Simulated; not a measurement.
# Rb4Bi2, PBE: a self-consistent calculation at fixed positions

Program: an electronic-structure code (development build), plane waves with its own PAW datasets. The cell is a crystal's, with a point defect. It was generated, and needn't be a real material.

## Input

Lengths are in Å, energies in eV and positions fractional. Keys for the starting density, mixing and convergence are left out.

```yaml
crystal:
  lattice:
    - [4.690549, 0.044147, 0.017686]
    - [-2.307042, 3.944518, 0.011025]
    - [-2.278534, 1.370166, 14.131276]
  atoms:
    - { symbol: Rb, position: [0.257533, 0.653839, 0.865127] }
    - { symbol: Rb, position: [0.679802, 0.308748, 0.13533] }
    - { symbol: Bi, position: [0.432632, 0.601006, 0.264259] }
    - { symbol: Bi, position: [0.590915, 0.451298, 0.726408] }
    - { symbol: Rb, position: [0.152332, 0.890397, 0.407532] }
    - { symbol: Rb, position: [0.845888, 0.106942, 0.604738] }
kpoints:
  mp_grid: { grid: [5, 5, 2], shift: [0.5, 0.5, 0.5] }
magnetization:
  spin_polarized: false
scf:
  occupations: { method: fermi_dirac }
  lower_state_search: "off"
hamiltonian:
  pseudopotentials: { kind: paw }
  xc: pbe
basis:
  ecutwfc: 420
```

## Result

- Free energy: -37860.8186 eV per cell, -6310.1364 eV per atom (its zero depends on the PAW datasets)
- Energy extrapolated to zero smearing: -37860.7257 eV per cell
- Valence electrons: 66
- k-points at the start of the run: 25
- Spin: not polarised

Electrons near each atom are the smooth valence density's integral over a sphere (radii in Å: Rb 1.40, Bi 1.40). The spheres may overlap, only waves up to 11 Å⁻¹ are summed, and the values aren't ionic charges.

| Atom | Electrons |
|---|---|
| Rb 1 | 7.51 |
| Rb 2 | 7.53 |
| Bi 3 | 12.95 |
| Bi 4 | 12.98 |
| Rb 5 | 7.51 |
| Rb 6 | 7.56 |

Long-wave Fourier components of the smooth valence density, as its integral over the cell times exp(-iG·r), in electrons:

| h k l | d, Å | Re | Im |
|---|---|---|---|
| 0 0 1 | 14.133 | -6.11 | 0.42 |
| 0 0 2 | 7.066 | -23.2 | -1.91 |
| 0 0 3 | 4.711 | 1.02 | 0.32 |
| 1 0 0 | 4.057 | -14.6 | 0.85 |
| 1 0 -1 | 3.989 | 2.25 | -3.15 |
| 1 -1 -1 | 3.986 | -11.1 | -0.84 |
| 0 1 0 | 3.945 | -14.6 | 2.47 |
| 1 -1 0 | 3.935 | 2.54 | 0.39 |
| 0 1 1 | 3.905 | -2.32 | -2.67 |
| 1 0 1 | 3.815 | -11.4 | 1.83 |
| 1 -1 -2 | 3.744 | -9.23 | -0.32 |
| 0 1 -1 | 3.703 | -13.3 | 1.27 |
| 1 0 -2 | 3.654 | -1.44 | -4.28 |
| 1 -1 1 | 3.622 | -1.31 | 1.14 |

This state isn't known to be the ground state.
